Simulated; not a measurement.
# Cd6Ir4, PBE: a self-consistent calculation at fixed positions

Program: an electronic-structure code (development build), plane waves with its own PAW datasets. The cell is a known structure type with other elements put in, at an estimated volume. It was generated, and needn't be a real material.

## Input

Lengths are in Å, energies in eV and positions fractional. Keys for the starting density, mixing and convergence are left out.

```yaml
crystal:
  lattice:
    - [5.91925, 0.0, 0.0]
    - [0.0, 5.91925, 0.0]
    - [0.0, 0.0, 5.91925]
  atoms:
    - { symbol: Cd, position: [0.0, 0.5, 0.5] }
    - { symbol: Cd, position: [0.0, 0.5, 0.0] }
    - { symbol: Cd, position: [0.5, 0.0, 0.5] }
    - { symbol: Cd, position: [0.0, 0.0, 0.5] }
    - { symbol: Cd, position: [0.5, 0.0, 0.0] }
    - { symbol: Cd, position: [0.5, 0.5, 0.0] }
    - { symbol: Ir, position: [0.25, 0.25, 0.25] }
    - { symbol: Ir, position: [0.25, 0.75, 0.75] }
    - { symbol: Ir, position: [0.75, 0.75, 0.25] }
    - { symbol: Ir, position: [0.75, 0.25, 0.75] }
kpoints:
  mp_grid: { grid: [3, 3, 3], shift: [0.0, 0.0, 0.0] }
magnetization:
  spin_polarized: false
scf:
  occupations: { method: fermi_dirac }
  lower_state_search: "off"
hamiltonian:
  pseudopotentials: { kind: paw }
  xc: pbe
basis:
  ecutwfc: 420
```

## Result

- Free energy: -97256.6917 eV per cell, -9725.6692 eV per atom (its zero depends on the PAW datasets)
- Energy extrapolated to zero smearing: -97256.5503 eV per cell
- Valence electrons: 188
- k-points at the start of the run: 4
- Spin: not polarised

Electrons near each atom are the smooth valence density's integral over a sphere (radii in Å: Cd 1.40, Ir 1.40). The spheres may overlap, only waves up to 11 Å⁻¹ are summed, and the values aren't ionic charges.

| Atom | Electrons |
|---|---|
| Cd 1 | 19.13 |
| Cd 2 | 19.13 |
| Cd 3 | 19.13 |
| Cd 4 | 19.13 |
| Cd 5 | 19.13 |
| Cd 6 | 19.13 |
| Ir 7 | 16.10 |
| Ir 8 | 16.10 |
| Ir 9 | 16.10 |
| Ir 10 | 16.10 |

Long-wave Fourier components of the smooth valence density, as its integral over the cell times exp(-iG·r), in electrons:

| h k l | d, Å | Re | Im |
|---|---|---|---|
| 0 1 1 | 4.186 | -31.9 | 0.00 |
| 0 1 -1 | 4.186 | -31.9 | 0.00 |
| 1 0 1 | 4.186 | -31.9 | 0.00 |
| 1 0 -1 | 4.186 | -31.9 | 0.00 |
| 1 1 0 | 4.186 | -31.9 | 0.00 |
| 1 -1 0 | 4.186 | -31.9 | 0.00 |
| 1 1 1 | 3.417 | 0.00 | 44.8 |
| 1 1 -1 | 3.417 | 0.00 | -44.8 |
| 1 -1 1 | 3.417 | 0.00 | -44.8 |
| 1 -1 -1 | 3.417 | 0.00 | 44.8 |
| 0 0 2 | 2.960 | 40.4 | 0.00 |
| 0 2 0 | 2.960 | 40.4 | 0.00 |
| 2 0 0 | 2.960 | 40.4 | 0.00 |
| 1 1 2 | 2.417 | -22.5 | 0.00 |

This state isn't known to be the ground state.
